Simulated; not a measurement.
# Eu4Ga4Ge4, a composed functional: a self-consistent calculation at fixed positions

Program: an electronic-structure code (development build), plane waves with its own PAW datasets. The cell is a slab in vacuum. It was generated, and needn't be a real material.

## Input

Lengths are in Å, energies in eV and positions fractional. Keys for the starting density, mixing and convergence are left out.

```yaml
crystal:
  lattice:
    - [18.326209, 0.0, 0.0]
    - [0.490638, -4.187751, 0.0]
    - [0.0, 0.0, 20.26444544]
  atoms:
    - { symbol: Eu, position: [0.970555, 0.562813, 0.57137801] }
    - { symbol: Eu, position: [0.489297, 0.853278, 0.48325946] }
    - { symbol: Eu, position: [0.240405, 0.964382, 0.42649273] }
    - { symbol: Eu, position: [0.717994, 0.704626, 0.52647642] }
    - { symbol: Ga, position: [0.139103, 0.540889, 0.4740733] }
    - { symbol: Ga, position: [0.637186, 0.242086, 0.44466977] }
    - { symbol: Ga, position: [0.322547, 0.363385, 0.51834868] }
    - { symbol: Ga, position: [0.841598, 0.132266, 0.48906641] }
    - { symbol: Ge, position: [0.079117, 0.981276, 0.53392945] }
    - { symbol: Ge, position: [0.582322, 0.288244, 0.54786477] }
    - { symbol: Ge, position: [0.344742, 0.825701, 0.58054613] }
    - { symbol: Ge, position: [0.879248, 0.658847, 0.41945387] }
kpoints:
  mp_grid: { grid: [1, 4, 1], shift: [0.5, 0.5, 0.0] }
magnetization:
  spin_polarized: false
scf:
  occupations: { method: gaussian, width: 0.1045 }
hamiltonian:
  pseudopotentials: { kind: paw }
  xc: { exchange: r2scan, correlation: pbesol }
efield:
  axis: 3
  dipole_correction: true
basis:
  ecutwfc: 500
```

## Result

- Free energy: -67545.5075 eV per cell, -5628.7923 eV per atom (its zero depends on the PAW datasets)
- Energy extrapolated to zero smearing: -67545.4300 eV per cell
- Valence electrons: 176
- k-points at the start of the run: 2
- Spin: not polarised

Electrons near each atom are the smooth valence density's integral over a sphere (radii in Å: Eu 1.40, Ga 1.40, Ge 1.40). The spheres may overlap, only waves up to 11 Å⁻¹ are summed, and the values aren't ionic charges.

| Atom | Electrons |
|---|---|
| Eu 1 | 14.65 |
| Eu 2 | 14.63 |
| Eu 3 | 14.70 |
| Eu 4 | 14.65 |
| Ga 5 | 11.95 |
| Ga 6 | 11.96 |
| Ga 7 | 12.01 |
| Ga 8 | 11.94 |
| Ge 9 | 12.88 |
| Ge 10 | 12.98 |
| Ge 11 | 12.75 |
| Ge 12 | 12.62 |

Long-wave Fourier components of the smooth valence density, as its integral over the cell times exp(-iG·r), in electrons:

| h k l | d, Å | Re | Im |
|---|---|---|---|
| 0 0 1 | 20.264 | -165 | 2.01 |
| 1 0 0 | 18.202 | 1.03 | -0.85 |
| 1 0 1 | 13.541 | 2.26 | -1.69 |
| 1 0 -1 | 13.541 | -2.15 | 1.78 |
| 0 0 2 | 10.132 | 134 | -3.99 |
| 2 0 0 | 9.101 | -6.71 | -0.68 |
| 1 0 2 | 8.853 | -6.32 | 4.70 |
| 1 0 -2 | 8.853 | 0.56 | -0.63 |
| 2 0 1 | 8.302 | 3.87 | 12.8 |
| 2 0 -1 | 8.302 | 8.37 | -7.70 |
| 2 0 2 | 6.771 | -0.83 | -25.0 |
| 2 0 -2 | 6.771 | -8.31 | 10.5 |
| 0 0 3 | 6.755 | -92.5 | 5.87 |
| 1 0 3 | 6.333 | 9.48 | -6.87 |

This state isn't known to be the ground state.
